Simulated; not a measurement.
# Ce2Cr2Ge6, PBE: a self-consistent calculation at fixed positions

Program: an electronic-structure code (development build), plane waves with its own PAW datasets. The cell is strained, with displaced atoms. It was generated, and needn't be a real material.

## Input

Lengths are in Å, energies in eV and positions fractional. Keys for the starting density, mixing and convergence are left out.

```yaml
crystal:
  lattice:
    - [6.292104, -0.035205, 0.092188]
    - [-3.176541, 5.473693, 0.033759]
    - [0.085776, 0.085792, 5.844278]
  atoms:
    - { symbol: Ce, position: [0.329722, 0.658188, 0.806774] }
    - { symbol: Ce, position: [0.659961, 0.333735, 0.257345] }
    - { symbol: Cr, position: [0.008235, 0.013311, 0.010696] }
    - { symbol: Cr, position: [0.999275, 0.011338, 0.525242] }
    - { symbol: Ge, position: [0.163112, 0.375675, 0.278948] }
    - { symbol: Ge, position: [0.77069, 0.214339, 0.753644] }
    - { symbol: Ge, position: [0.612847, 0.772373, 0.237564] }
    - { symbol: Ge, position: [0.822926, 0.649457, 0.779981] }
    - { symbol: Ge, position: [0.210474, 0.795032, 0.245482] }
    - { symbol: Ge, position: [0.371773, 0.206236, 0.740665] }
kpoints:
  mp_grid: { grid: [4, 4, 3], shift: [0.5, 0.5, 0.5] }
magnetization:
  spin_polarized: false
scf:
  occupations: { method: fermi_dirac }
  lower_state_search: "off"
hamiltonian:
  pseudopotentials: { kind: paw }
  xc: pbe
basis:
  ecutwfc: 420
```

## Result

- Free energy: -45679.1346 eV per cell, -4567.9135 eV per atom (its zero depends on the PAW datasets)
- Energy extrapolated to zero smearing: -45678.8532 eV per cell
- Valence electrons: 136
- k-points at the start of the run: 24
- Spin: not polarised

Electrons near each atom are the smooth valence density's integral over a sphere (radii in Å: Ce 1.40, Cr 1.40, Ge 1.40). The spheres may overlap, only waves up to 11 Å⁻¹ are summed, and the values aren't ionic charges.

| Atom | Electrons |
|---|---|
| Ce 1 | 9.38 |
| Ce 2 | 9.34 |
| Cr 3 | 13.42 |
| Cr 4 | 13.38 |
| Ge 5 | 13.10 |
| Ge 6 | 13.00 |
| Ge 7 | 13.06 |
| Ge 8 | 13.05 |
| Ge 9 | 13.02 |
| Ge 10 | 13.10 |

Long-wave Fourier components of the smooth valence density, as its integral over the cell times exp(-iG·r), in electrons:

| h k l | d, Å | Re | Im |
|---|---|---|---|
| 0 0 1 | 5.840 | 3.86 | 0.59 |
| 1 -1 0 | 5.477 | 15.6 | 0.12 |
| 0 1 0 | 5.454 | 10.6 | -0.72 |
| 1 0 0 | 5.421 | 14.2 | -0.94 |
| 1 0 1 | 4.055 | -15.7 | 1.76 |
| 0 1 1 | 4.046 | 14.9 | 9.90 |
| 1 -1 1 | 4.017 | 17.4 | 1.79 |
| 1 -1 -1 | 3.974 | -18.8 | -3.12 |
| 0 1 -1 | 3.929 | -16.4 | 3.63 |
| 1 0 -1 | 3.896 | 13.5 | 1.44 |
| 1 -2 0 | 3.164 | 16.8 | -4.52 |
| 2 -1 0 | 3.145 | 17.6 | 1.90 |
| 1 1 0 | 3.132 | 13.1 | -2.01 |
| 0 0 2 | 2.920 | -45.1 | 3.28 |

This state isn't known to be the ground state.
